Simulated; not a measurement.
# Hg4Yb2, PBE: a self-consistent calculation at fixed positions

Program: an electronic-structure code (development build), plane waves with its own PAW datasets. The cell is a known structure type with other elements put in, at an estimated volume. It was generated, and needn't be a real material.

## Input

Lengths are in Å, energies in eV and positions fractional. Keys for the starting density, mixing and convergence are left out.

```yaml
crystal:
  lattice:
    - [0.0, 4.16524009, 4.16524009]
    - [4.16524009, 0.0, 4.16524009]
    - [4.16524009, 4.16524009, 0.0]
  atoms:
    - { symbol: Hg, position: [0.625, 0.625, 0.625] }
    - { symbol: Hg, position: [0.125, 0.625, 0.625] }
    - { symbol: Hg, position: [0.625, 0.625, 0.125] }
    - { symbol: Hg, position: [0.625, 0.125, 0.625] }
    - { symbol: Yb, position: [0.0, 0.0, 0.0] }
    - { symbol: Yb, position: [0.25, 0.25, 0.25] }
kpoints:
  mp_grid: { grid: [4, 4, 4], shift: [0.0, 0.0, 0.0] }
magnetization:
  spin_polarized: true
scf:
  occupations: { method: fermi_dirac }
hamiltonian:
  pseudopotentials: { kind: paw }
  xc: pbe
basis:
  ecutwfc: 420
```

## Result

- Free energy: -82845.4807 eV per cell, -13807.5801 eV per atom (its zero depends on the PAW datasets)
- Energy extrapolated to zero smearing: -82845.3796 eV per cell
- Valence electrons: 128
- k-points at the start of the run: 8
- Spin: collinear, with every site's spin moment under 0.01 μB

Electrons near each atom are the smooth valence density's integral over a sphere (radii in Å: Hg 1.40, Yb 1.40). The spheres may overlap, only waves up to 11 Å⁻¹ are summed, and the values aren't ionic charges.

| Atom | Electrons |
|---|---|
| Hg 1 | 18.66 |
| Hg 2 | 18.66 |
| Hg 3 | 18.66 |
| Hg 4 | 18.66 |
| Yb 5 | 21.98 |
| Yb 6 | 21.98 |

Long-wave Fourier components of the smooth valence density, as the integral over the cell of the density times exp(-iG·r), in electrons:

| h k l | d, Å | Re | Im |
|---|---|---|---|
| 0 0 1 | 4.810 | -3.09 | 3.09 |
| 0 1 0 | 4.810 | -3.09 | 3.09 |
| 1 0 0 | 4.810 | -3.09 | 3.09 |
| 1 1 1 | 4.810 | -3.09 | -3.09 |
| 1 2 1 | 2.945 | 32.4 | 0.00 |
| 2 1 1 | 2.945 | 32.4 | 0.00 |
| 0 1 -1 | 2.945 | 32.4 | 0.00 |
| 1 0 -1 | 2.945 | 32.4 | 0.00 |
| 1 1 2 | 2.945 | 32.4 | 0.00 |
| 1 -1 0 | 2.945 | 32.4 | 0.00 |
| 0 1 2 | 2.512 | 29.5 | 29.5 |
| 0 2 1 | 2.512 | 29.5 | 29.5 |
| 1 0 2 | 2.512 | 29.5 | 29.5 |
| 1 1 -1 | 2.512 | 29.5 | -29.5 |

This state isn't known to be the ground state.
